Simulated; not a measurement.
# Pt, a composed functional: a self-consistent calculation at fixed positions

Program: an electronic-structure code (development build), plane waves with its own PAW datasets. The system is an isolated atom, molecule or cluster in a periodic box.

## Input

Lengths are in Å, energies in eV and positions fractional. Keys for the starting density, mixing and convergence are left out.

```yaml
crystal:
  lattice:
    - [11.298942, 0.0, 0.0]
    - [0.0, 11.041948, 0.0]
    - [0.0, 0.0, 9.601217]
  atoms:
    - { symbol: Pt, position: [0.46315, 0.815975, 0.973212] }
kpoints:
  mp_grid: { grid: [1, 1, 1], shift: [0.0, 0.0, 0.0] }
magnetization:
  spin_polarized: false
scf:
  occupations: { method: fermi_dirac, width: 0.0972 }
  lower_state_search: "off"
hamiltonian:
  pseudopotentials: { kind: paw }
  xc: { exchange: { rpbe: 0.86, slater: 0.14 }, correlation: lda }
basis:
  ecutwfc: 420
```

## Result

- Free energy: -12570.5292 eV per cell, -12570.5292 eV per atom (its zero depends on the PAW datasets)
- Energy extrapolated to zero smearing: -12570.3303 eV per cell
- Valence electrons: 18
- k-points at the start of the run: 1
- Spin: not polarised

Electrons near each atom are the smooth valence density's integral over a sphere (radii in Å: Pt 1.40). The spheres may overlap, only waves up to 11 Å⁻¹ are summed, and the values aren't ionic charges.

| Atom | Electrons |
|---|---|
| Pt 1 | 16.48 |

Long-wave Fourier components of the smooth valence density, as its integral over the cell times exp(-iG·r), in electrons:

| h k l | d, Å | Re | Im |
|---|---|---|---|
| 1 0 0 | 11.299 | -16.8 | -3.97 |
| 0 1 0 | 11.042 | 6.95 | 15.8 |
| 0 0 1 | 9.601 | 16.8 | 2.85 |
| 1 1 0 | 7.897 | -3.02 | -16.3 |
| 1 -1 0 | 7.897 | -9.98 | 13.2 |
| 1 0 1 | 7.316 | -15.1 | -6.37 |
| 1 0 -1 | 7.316 | -16.3 | -1.03 |
| 0 1 1 | 7.245 | 3.98 | 15.9 |
| 0 1 -1 | 7.245 | 9.00 | 13.6 |
| 1 1 1 | 6.099 | -0.23 | -15.7 |
| 1 1 -1 | 6.099 | -5.41 | -14.8 |
| 1 -1 1 | 6.099 | -11.4 | 10.8 |
| 1 -1 -1 | 6.099 | -7.24 | 14.0 |
| 2 0 0 | 5.649 | 13.8 | 6.88 |

This state isn't known to be the ground state.
